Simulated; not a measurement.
# Ag2N2H8, r2SCAN: a self-consistent calculation at fixed positions

Program: an electronic-structure code (development build), plane waves with its own PAW datasets. The cell is a known structure type with other elements put in, then strained and with its atoms displaced. It was generated, and needn't be a real material.

## Input

Lengths are in Å, energies in eV and positions fractional. Keys for the starting density, mixing and convergence are left out.

```yaml
crystal:
  lattice:
    - [3.800819, 0.005521, -0.011385]
    - [0.007733, 5.299968, -0.018582]
    - [-0.823257, -0.022363, 6.039725]
  atoms:
    - { symbol: Ag, position: [0.66346, 0.249482, 0.031353] }
    - { symbol: Ag, position: [0.337502, 0.748535, 0.964675] }
    - { symbol: "N", position: [0.039743, 0.248176, 0.773278] }
    - { symbol: "N", position: [0.958122, 0.751171, 0.231901] }
    - { symbol: H, position: [0.466297, 0.252569, 0.308345] }
    - { symbol: H, position: [0.540491, 0.751531, 0.685389] }
    - { symbol: H, position: [0.636919, 0.249319, 0.440843] }
    - { symbol: H, position: [0.367316, 0.751156, 0.558938] }
    - { symbol: H, position: [0.334775, 0.394436, 0.310843] }
    - { symbol: H, position: [0.665753, 0.900115, 0.682936] }
    - { symbol: H, position: [0.661376, 0.597394, 0.685171] }
    - { symbol: H, position: [0.330714, 0.103169, 0.316619] }
kpoints:
  mp_grid: { grid: [5, 4, 3], shift: [0.5, 0.0, 0.5] }
magnetization:
  spin_polarized: false
scf:
  occupations: { method: fermi_dirac }
  lower_state_search: "off"
hamiltonian:
  pseudopotentials: { kind: paw }
  xc: r2scan
basis:
  ecutwfc: 500
```

## Result

- Free energy: -16083.7329 eV per cell, -1340.3111 eV per atom (its zero depends on the PAW datasets)
- Energy extrapolated to zero smearing: -16083.6913 eV per cell
- Valence electrons: 56
- k-points at the start of the run: 31
- Spin: not polarised

Electrons near each atom are the smooth valence density's integral over a sphere (radii in Å: Ag 1.40, N 1.02, H 0.66). The spheres may overlap, only waves up to 11 Å⁻¹ are summed, and the values aren't ionic charges.

| Atom | Electrons |
|---|---|
| Ag 1 | 17.91 |
| Ag 2 | 17.88 |
| N 3 | 4.25 |
| N 4 | 4.24 |
| H 5 | 0.87 |
| H 6 | 0.87 |
| H 7 | 0.54 |
| H 8 | 0.55 |
| H 9 | 0.59 |
| H 10 | 0.58 |
| H 11 | 0.57 |
| H 12 | 0.56 |

Long-wave Fourier components of the smooth valence density, as its integral over the cell times exp(-iG·r), in electrons:

| h k l | d, Å | Re | Im |
|---|---|---|---|
| 0 0 1 | 6.037 | 30.7 | 0.37 |
| 0 1 0 | 5.300 | -0.01 | -0.04 |
| 0 1 -1 | 3.997 | 1.40 | -0.21 |
| 0 1 1 | 3.969 | -1.63 | -0.23 |
| 1 0 0 | 3.764 | -11.1 | 0.13 |
| 1 0 -1 | 3.413 | -16.0 | 0.24 |
| 1 1 0 | 3.072 | 19.7 | 0.05 |
| 1 -1 0 | 3.066 | -19.4 | 0.22 |
| 0 0 2 | 3.019 | 15.2 | 0.72 |
| 1 0 1 | 3.013 | -6.21 | -0.16 |
| 1 1 -1 | 2.877 | 9.45 | -0.27 |
| 1 -1 -1 | 2.862 | -9.32 | 0.51 |
| 0 2 0 | 2.650 | -30.0 | -0.26 |
| 0 1 -2 | 2.631 | 5.52 | -0.16 |

This state isn't known to be the ground state.
